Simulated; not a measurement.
# Sr2Se2Br2, a composed functional: a self-consistent calculation at fixed positions

Program: an electronic-structure code (development build), plane waves with its own PAW datasets. The cell is a known structure type with other elements put in, at an estimated volume, with no exact symmetry. It was generated, and needn't be a real material.

## Input

Lengths are in Å, energies in eV and positions fractional. Keys for the starting density, mixing and convergence are left out.

```yaml
crystal:
  lattice:
    - [4.55377792, 0.07105025, 0.06492212]
    - [0.07105025, 4.55533026, -0.03658202]
    - [0.1094831, -0.06169053, 7.93368954]
  atoms:
    - { symbol: Sr, position: [0.242022, 0.274845, 0.172309] }
    - { symbol: Sr, position: [0.759794, 0.675821, 0.841355] }
    - { symbol: Se, position: [0.753182, 0.241915, 0.031001] }
    - { symbol: Se, position: [0.301166, 0.759296, 0.01219] }
    - { symbol: Br, position: [0.203858, 0.139524, 0.647318] }
    - { symbol: Br, position: [0.793022, 0.802223, 0.332593] }
kpoints:
  mp_grid: { grid: [2, 2, 1], shift: [0, 0, 0] }
magnetization:
  spin_polarized: false
scf:
  occupations: { method: fermi_dirac }
hamiltonian:
  pseudopotentials: { kind: paw }
  xc: { exchange: pbe, correlation: pbe, exx: { coeff: 0.311 } }
basis:
  ecutwfc: 420
```

## Result

The hybrid ran on the mesh above. Its free energy and density were then corrected to a 4×4×3 mesh, by adding the change that a PBE run showed between the two meshes.

- Free energy: -23610.2146 eV per cell, -3935.0358 eV per atom (its zero depends on the PAW datasets)
- Valence electrons: 66
- k-points at the start of the run: 4
- Spin: not polarised

Electrons near each atom are the smooth valence density's integral over a sphere (radii in Å: Sr 1.40, Se 1.40, Br 1.40). The spheres may overlap, only waves up to 11 Å⁻¹ are summed, and the values aren't ionic charges.

| Atom | Electrons |
|---|---|
| Sr 1 | 8.44 |
| Sr 2 | 8.32 |
| Se 3 | 15.32 |
| Se 4 | 15.29 |
| Br 5 | 6.01 |
| Br 6 | 6.03 |

Long-wave Fourier components of the smooth valence density, as its integral over the cell times exp(-iG·r), in electrons:

| h k l | d, Å | Re | Im |
|---|---|---|---|
| 0 0 1 | 7.931 | 31.7 | -4.88 |
| 0 1 0 | 4.553 | 2.04 | 0.16 |
| 1 0 0 | 4.551 | -0.49 | 0.63 |
| 1 0 1 | 3.996 | -6.79 | 1.57 |
| 0 1 -1 | 3.977 | 2.21 | 0.88 |
| 0 0 2 | 3.965 | 15.1 | -6.69 |
| 0 1 1 | 3.921 | -8.11 | -0.36 |
| 1 0 -1 | 3.900 | -2.63 | 0.97 |
| 1 1 0 | 3.271 | 7.95 | -6.30 |
| 1 -1 0 | 3.169 | -7.24 | 1.23 |
| 1 1 1 | 3.033 | 23.7 | -5.52 |
| 1 0 2 | 3.033 | -15.0 | 0.28 |
| 0 1 -2 | 3.015 | 16.0 | 3.38 |
| 1 1 -1 | 3.014 | 13.5 | -2.28 |

This state isn't known to be the ground state.
